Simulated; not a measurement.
# LaPt3, a composed functional: a self-consistent calculation at fixed positions

Program: an electronic-structure code (development build), plane waves with its own PAW datasets. The cell is a known structure type with other elements put in, at an estimated volume. It was generated, and needn't be a real material.

## Input

Lengths are in Å, energies in eV and positions fractional. Keys for the starting density, mixing and convergence are left out.

```yaml
crystal:
  lattice:
    - [4.272832, 0.0, 0.0]
    - [0.0, 4.272832, 0.0]
    - [0.0, 0.0, 4.272832]
  atoms:
    - { symbol: La, position: [0.0, 0.0, 0.0] }
    - { symbol: Pt, position: [0.0, 0.5, 0.5] }
    - { symbol: Pt, position: [0.5, 0.0, 0.5] }
    - { symbol: Pt, position: [0.5, 0.5, 0.0] }
kpoints:
  mp_grid: { grid: [4, 4, 4], shift: [0.5, 0.5, 0.5] }
magnetization:
  spin_polarized: false
scf:
  occupations: { method: gaussian, width: 0.0285 }
  lower_state_search: "off"
hamiltonian:
  pseudopotentials: { kind: paw }
  xc: { exchange: slater, correlation: vwn5 }
basis:
  ecutwfc: 420
```

## Result

- Free energy: -42817.4498 eV per cell, -10704.3625 eV per atom (its zero depends on the PAW datasets)
- Energy extrapolated to zero smearing: -42817.4478 eV per cell
- Valence electrons: 65
- k-points at the start of the run: 4
- Spin: not polarised

Electrons near each atom are the smooth valence density's integral over a sphere (radii in Å: La 1.40, Pt 1.40). The spheres may overlap, only waves up to 11 Å⁻¹ are summed, and the values aren't ionic charges.

| Atom | Electrons |
|---|---|
| La 1 | 8.40 |
| Pt 2 | 16.87 |
| Pt 3 | 16.87 |
| Pt 4 | 16.87 |

Long-wave Fourier components of the smooth valence density, as its integral over the cell times exp(-iG·r), in electrons:

| h k l | d, Å | Re | Im |
|---|---|---|---|
| 0 0 1 | 4.273 | -7.44 | 0.00 |
| 0 1 0 | 4.273 | -7.44 | 0.00 |
| 1 0 0 | 4.273 | -7.44 | 0.00 |
| 0 1 1 | 3.021 | -6.85 | 0.00 |
| 0 1 -1 | 3.021 | -6.85 | 0.00 |
| 1 0 1 | 3.021 | -6.85 | 0.00 |
| 1 0 -1 | 3.021 | -6.85 | 0.00 |
| 1 1 0 | 3.021 | -6.85 | 0.00 |
| 1 -1 0 | 3.021 | -6.85 | 0.00 |
| 1 1 1 | 2.467 | 28.8 | 0.00 |
| 1 1 -1 | 2.467 | 28.8 | 0.00 |
| 1 -1 1 | 2.467 | 28.8 | 0.00 |
| 1 -1 -1 | 2.467 | 28.8 | 0.00 |
| 0 0 2 | 2.136 | 23.1 | 0.00 |

This state isn't known to be the ground state.
